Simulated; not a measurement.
# EuIr3B5, r2SCAN: a self-consistent calculation at fixed positions

Program: an electronic-structure code (development build), plane waves with its own PAW datasets. The cell is a crystal's, with a point defect. It was generated, and needn't be a real material.

## Input

Lengths are in Å, energies in eV and positions fractional. Keys for the starting density, mixing and convergence are left out.

```yaml
crystal:
  lattice:
    - [0.022326, 4.052512, -0.083556]
    - [0.463813, -2.131737, 5.315186]
    - [6.428588, -1.989897, -0.149596]
  atoms:
    - { symbol: Eu, position: [0.09222, 0.450811, 0.236378] }
    - { symbol: Ir, position: [0.842781, 0.853257, 0.389098] }
    - { symbol: Ir, position: [0.634236, 0.150471, 0.591024] }
    - { symbol: B, position: [0.472062, 0.046882, 0.908625] }
    - { symbol: B, position: [0.531306, 0.908689, 0.120476] }
    - { symbol: Ir, position: [0.977604, 0.988305, 0.976531] }
    - { symbol: B, position: [0.745003, 0.526606, 0.501096] }
    - { symbol: B, position: [0.364408, 0.966445, 0.322905] }
    - { symbol: B, position: [0.062455, 0.999841, 0.681298] }
kpoints:
  mp_grid: { grid: [5, 4, 3], shift: [0.0, 0.5, 0.0] }
magnetization:
  spin_polarized: false
scf:
  occupations: { method: fermi_dirac }
  lower_state_search: standard
hamiltonian:
  pseudopotentials: { kind: paw }
  xc: r2scan
basis:
  ecutwfc: 500
```

## Result

- Free energy: -45402.9488 eV per cell, -5044.7721 eV per atom (its zero depends on the PAW datasets)
- Energy extrapolated to zero smearing: -45402.8626 eV per cell
- Valence electrons: 83
- k-points at the start of the run: 30
- Spin: not polarised

Electrons near each atom are the smooth valence density's integral over a sphere (radii in Å: Eu 1.40, Ir 1.40, B 1.15). The spheres may overlap, only waves up to 11 Å⁻¹ are summed, and the values aren't ionic charges.

| Atom | Electrons |
|---|---|
| Eu 1 | 14.74 |
| Ir 2 | 16.88 |
| Ir 3 | 16.33 |
| B 4 | 3.45 |
| B 5 | 3.71 |
| Ir 6 | 16.40 |
| B 7 | 3.23 |
| B 8 | 3.21 |
| B 9 | 3.13 |

Long-wave Fourier components of the smooth valence density, as its integral over the cell times exp(-iG·r), in electrons:

| h k l | d, Å | Re | Im |
|---|---|---|---|
| 0 0 1 | 6.431 | -8.81 | -14.0 |
| 0 1 0 | 5.282 | 24.3 | -1.82 |
| 0 1 1 | 4.208 | 12.5 | 13.7 |
| 0 1 -1 | 3.966 | -6.85 | -10.7 |
| 1 -1 -1 | 3.683 | -1.40 | 6.98 |
| 1 -1 0 | 3.666 | 2.43 | 6.14 |
| 1 0 0 | 3.617 | 16.4 | 13.7 |
| 1 0 -1 | 3.551 | 15.7 | -1.42 |
| 0 0 2 | 3.215 | 6.70 | 2.20 |
| 1 -1 -2 | 2.870 | 10.8 | -27.4 |
| 1 0 1 | 2.864 | 5.19 | -22.9 |
| 1 -1 1 | 2.846 | 16.1 | 1.63 |
| 0 1 2 | 2.823 | 4.65 | 6.14 |
| 1 0 -2 | 2.768 | 0.62 | 1.71 |

This state isn't known to be the ground state.
